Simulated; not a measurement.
# Hg2Sc4O4, LDA: a self-consistent calculation at fixed positions

Program: an electronic-structure code (development build), plane waves with its own PAW datasets. The cell is a known structure type with other elements put in, at an estimated volume. It was generated, and needn't be a real material.

## Input

Lengths are in Å, energies in eV and positions fractional. Keys for the starting density, mixing and convergence are left out.

```yaml
crystal:
  lattice:
    - [0.0, 6.3578, 0.0]
    - [5.804171, 0.0, 0.0]
    - [2.902085, 3.1789, -4.70847]
  atoms:
    - { symbol: Hg, position: [0.359, 0.109, 0.782] }
    - { symbol: Hg, position: [0.641, 0.891, 0.218] }
    - { symbol: Sc, position: [0.5, 0.5, 0.0] }
    - { symbol: Sc, position: [0.0, 0.5, 0.0] }
    - { symbol: O, position: [0.834, 0.298, 0.404] }
    - { symbol: O, position: [0.262, 0.298, 0.404] }
    - { symbol: O, position: [0.166, 0.702, 0.596] }
    - { symbol: O, position: [0.738, 0.702, 0.596] }
    - { symbol: Sc, position: [0.0, 0.0, 0.5] }
    - { symbol: Sc, position: [0.0, 0.5, 0.5] }
kpoints:
  mp_grid: { grid: [4, 4, 4], shift: [0.0, 0.0, 0.5] }
magnetization:
  spin_polarized: false
scf:
  occupations: { method: fermi_dirac, width: 0.0876 }
  lower_state_search: "off"
hamiltonian:
  pseudopotentials: { kind: paw }
  xc: lda
basis:
  ecutwfc: 420
```

## Result

- Free energy: -37631.0393 eV per cell, -3763.1039 eV per atom (its zero depends on the PAW datasets)
- Energy extrapolated to zero smearing: -37630.9896 eV per cell
- Valence electrons: 108
- k-points at the start of the run: 17
- Spin: not polarised

Electrons near each atom are the smooth valence density's integral over a sphere (radii in Å: Hg 1.40, Sc 1.40, O 0.95). The spheres may overlap, only waves up to 11 Å⁻¹ are summed, and the values aren't ionic charges.

| Atom | Electrons |
|---|---|
| Hg 1 | 18.49 |
| Hg 2 | 18.49 |
| Sc 3 | 10.10 |
| Sc 4 | 10.10 |
| O 5 | 5.74 |
| O 6 | 5.74 |
| O 7 | 5.74 |
| O 8 | 5.74 |
| Sc 9 | 10.17 |
| Sc 10 | 10.17 |

Long-wave Fourier components of the smooth valence density, as its integral over the cell times exp(-iG·r), in electrons:

| h k l | d, Å | Re | Im |
|---|---|---|---|
| 1 0 0 | 5.269 | 0.91 | 0.00 |
| 1 0 1 | 5.269 | -0.91 | 0.00 |
| 0 1 0 | 4.941 | 2.00 | 0.00 |
| 0 1 1 | 4.941 | 2.00 | 0.00 |
| 0 0 1 | 4.708 | -11.0 | 0.00 |
| 2 0 1 | 3.179 | -9.73 | 0.00 |
| 1 1 2 | 3.170 | 28.2 | 0.00 |
| 1 -1 1 | 3.170 | 28.2 | 0.00 |
| 1 -1 -1 | 3.170 | -28.2 | 0.00 |
| 1 1 0 | 3.170 | -28.2 | 0.00 |
| 0 2 1 | 2.902 | 42.0 | 0.00 |
| 1 0 2 | 2.815 | 35.3 | 0.00 |
| 1 0 -1 | 2.815 | -35.3 | 0.00 |
| 0 1 2 | 2.761 | -8.80 | 0.00 |

This state isn't known to be the ground state.
